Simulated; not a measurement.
# NBH3, a composed functional: a self-consistent calculation at fixed positions

Program: an electronic-structure code (development build), plane waves with its own PAW datasets. The system is an isolated atom, molecule or cluster in a periodic box.

## Input

Lengths are in Å, energies in eV and positions fractional. Keys for the starting density, mixing and convergence are left out.

```yaml
crystal:
  lattice:
    - [9.923048, 0.0, 0.0]
    - [0.0, 11.867548, 0.0]
    - [0.0, 0.0, 11.52737]
  atoms:
    - { symbol: "N", position: [0.466894046, 0.560741831, 0.510583504], spin: 0.0 }
    - { symbol: B, position: [0.451206627, 0.468110259, 0.421460168], spin: 1.0 }
    - { symbol: H, position: [0.548793373, 0.611149517, 0.475355045], spin: 0.0 }
    - { symbol: H, position: [0.509746965, 0.524799599, 0.581422341], spin: 0.0 }
    - { symbol: H, position: [0.529281768, 0.388850483, 0.418577659], spin: 0.0 }
kpoints:
  mp_grid: { grid: [1, 1, 1], shift: [0, 0, 0] }
magnetization:
  spin_polarized: true
scf:
  occupations: { method: fermi_dirac, width: 0.086 }
hamiltonian:
  pseudopotentials: { kind: paw }
  xc:
    exchange: pbe
    correlation: pbe
    exx: { coeff: 0.173, omega: 0.209 }
basis:
  ecutwfc: 420
```

## Result

- Free energy: -585.4656 eV per cell, -117.0931 eV per atom (its zero depends on the PAW datasets)
- Valence electrons: 11
- k-points at the start of the run: 1
- Spin: collinear
- Total spin moment of the cell: about 1.0 μB

Electrons near each atom are the smooth valence density's integral over a sphere (radii in Å: N 1.02, B 1.15, H 0.66). The spheres may overlap, only waves up to 11 Å⁻¹ are summed, and the values aren't ionic charges. The spin moments are the program's own, from other spheres that don't overlap.

| Atom | Electrons | Spin moment, μB |
|---|---|---|
| N 1 | 5.33 | 0.02 |
| B 2 | 2.97 | 0.11 |
| H 3 | 0.83 | 0.00 |
| H 4 | 0.97 | 0.01 |
| H 5 | 0.77 | 0.04 |

Long-wave Fourier components of the smooth valence density, as its integral over the cell times exp(-iG·r), in electrons:

| h k l | d, Å | Re | Im |
|---|---|---|---|
| 0 1 0 | 11.867 | -9.72 | 1.42 |
| 0 0 1 | 11.527 | -9.96 | -1.23 |
| 1 0 0 | 9.923 | -10.1 | -1.50 |
| 0 1 1 | 8.269 | 8.09 | -0.49 |
| 0 1 -1 | 8.269 | 9.52 | -2.54 |
| 1 1 0 | 7.612 | 9.21 | 0.08 |
| 1 -1 0 | 7.612 | 8.68 | 2.75 |
| 1 0 1 | 7.520 | 8.94 | 2.37 |
| 1 0 -1 | 7.520 | 9.45 | 0.28 |
| 1 1 1 | 6.352 | -7.48 | -0.61 |
| 1 1 -1 | 6.352 | -9.31 | 0.97 |
| 1 -1 1 | 6.352 | -8.27 | -3.60 |
| 1 -1 -1 | 6.352 | -7.46 | -1.73 |
| 0 2 0 | 5.934 | 6.56 | -2.48 |

This state isn't known to be the ground state.
